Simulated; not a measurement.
# Al2LaRh2, PBEsol with spin-orbit coupling: a self-consistent calculation at fixed positions

Program: an electronic-structure code (development build), plane waves with its own PAW datasets. The cell is a known structure type with other elements put in, at an estimated volume. It was generated, and needn't be a real material.

## Input

Lengths are in Å, energies in eV and positions fractional. Keys for the starting density, mixing and convergence are left out.

```yaml
crystal:
  lattice:
    - [0.0, 4.246769, 0.0]
    - [4.246769, 0.0, 0.0]
    - [2.123385, 2.123385, -5.44946]
  atoms:
    - { symbol: Al, position: [0.75, 0.25, 0.5] }
    - { symbol: Al, position: [0.25, 0.75, 0.5] }
    - { symbol: La, position: [0.0, 0.0, 0.0] }
    - { symbol: Rh, position: [0.378, 0.378, 0.244] }
    - { symbol: Rh, position: [0.622, 0.622, 0.756] }
kpoints:
  mp_grid: { grid: [5, 5, 4], shift: [0.0, 0.0, 0.5] }
magnetization:
  noncollinear: true
  spin_orbit: true
scf:
  occupations: { method: methfessel_paxton, width: 0.0893 }
hamiltonian:
  pseudopotentials: { kind: paw_fr }
  xc: pbesol
basis:
  ecutwfc: 420
```

## Result

- Free energy: -19900.4428 eV per cell, -3980.0886 eV per atom (its zero depends on the PAW datasets)
- Energy extrapolated to zero smearing: -19900.4423 eV per cell
- Valence electrons: 51
- k-points at the start of the run: 30
- Spin: spinor wavefunctions, with every site's spin moment under 0.01 μB

Electrons near each atom are the smooth valence density's integral over a sphere (radii in Å: Al 1.40, La 1.40, Rh 1.40). The spheres may overlap, only waves up to 11 Å⁻¹ are summed, and the values aren't ionic charges.

| Atom | Electrons |
|---|---|
| Al 1 | 2.29 |
| Al 2 | 2.29 |
| La 3 | 8.16 |
| Rh 4 | 16.38 |
| Rh 5 | 16.38 |

Long-wave Fourier components of the smooth valence density, as its integral over the cell times exp(-iG·r), in electrons:

| h k l | d, Å | Re | Im |
|---|---|---|---|
| 0 0 1 | 5.449 | 5.14 | 0.00 |
| 0 1 0 | 3.957 | -12.8 | 0.00 |
| 0 1 1 | 3.957 | -12.8 | 0.00 |
| 1 0 0 | 3.957 | -12.8 | 0.00 |
| 1 0 1 | 3.957 | -12.8 | 0.00 |
| 1 1 1 | 3.003 | 24.4 | 0.00 |
| 1 -1 0 | 3.003 | 24.4 | 0.00 |
| 0 1 2 | 2.761 | 16.7 | 0.00 |
| 0 1 -1 | 2.761 | 16.7 | 0.00 |
| 1 0 2 | 2.761 | 16.7 | 0.00 |
| 1 0 -1 | 2.761 | 16.7 | 0.00 |
| 0 0 2 | 2.725 | -15.6 | 0.00 |
| 1 1 0 | 2.630 | 4.16 | 0.00 |
| 1 1 2 | 2.630 | 4.16 | 0.00 |

This state isn't known to be the ground state.
